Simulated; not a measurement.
# Sr6, PBE: a self-consistent calculation at fixed positions

Program: an electronic-structure code (development build), plane waves with its own PAW datasets. The cell matches entry 2106928 of the Crystallography Open Database, at 1.038 times its volume per atom.

## Input

Lengths are in Å, energies in eV and positions fractional. Keys for the starting density, mixing and convergence are left out.

```yaml
crystal:
  lattice:
    - [6.73011703, 0.0, 0.0]
    - [-3.36505852, 5.82844743, 0.0]
    - [0.0, 0.0, 5.29214439]
  atoms:
    - { symbol: Sr, position: [0.3333, 0.0, 0.0] }
    - { symbol: Sr, position: [0.0, 0.3333, 0.0] }
    - { symbol: Sr, position: [0.6667, 0.6667, 0.0] }
    - { symbol: Sr, position: [0.0, 0.3333, 0.5] }
    - { symbol: Sr, position: [0.3333, 0.0, 0.5] }
    - { symbol: Sr, position: [0.6667, 0.6667, 0.5] }
kpoints:
  mp_grid: { grid: [3, 3, 4], shift: [0.0, 0.0, 0.0] }
magnetization:
  spin_polarized: false
scf:
  occupations: { method: methfessel_paxton, width: 0.0124 }
hamiltonian:
  pseudopotentials: { kind: paw }
  xc: pbe
basis:
  ecutwfc: 420
```

## Result

- Free energy: -21256.6939 eV per cell, -3542.7823 eV per atom (its zero depends on the PAW datasets)
- Energy extrapolated to zero smearing: -21256.6939 eV per cell
- Valence electrons: 60
- k-points at the start of the run: 9
- Spin: not polarised

Electrons near each atom are the smooth valence density's integral over a sphere (radii in Å: Sr 1.40). The spheres may overlap, only waves up to 11 Å⁻¹ are summed, and the values aren't ionic charges.

| Atom | Electrons |
|---|---|
| Sr 1 | 8.26 |
| Sr 2 | 8.26 |
| Sr 3 | 8.26 |
| Sr 4 | 8.26 |
| Sr 5 | 8.26 |
| Sr 6 | 8.26 |

Long-wave Fourier components of the smooth valence density, as its integral over the cell times exp(-iG·r), in electrons:

| h k l | d, Å | Re | Im |
|---|---|---|---|
| 1 -2 0 | 3.365 | -15.6 | -27.0 |
| 1 1 0 | 3.365 | -15.6 | -27.0 |
| 2 -1 0 | 3.365 | -15.6 | 27.0 |
| 0 0 2 | 2.646 | 22.2 | 0.00 |
| 1 -2 2 | 2.080 | -7.65 | -13.3 |
| 1 -2 -2 | 2.080 | -7.65 | -13.3 |
| 1 1 2 | 2.080 | -7.65 | -13.3 |
| 1 1 -2 | 2.080 | -7.65 | -13.3 |
| 2 -1 2 | 2.080 | -7.65 | 13.3 |
| 2 -1 -2 | 2.080 | -7.65 | 13.3 |

This state isn't known to be the ground state.
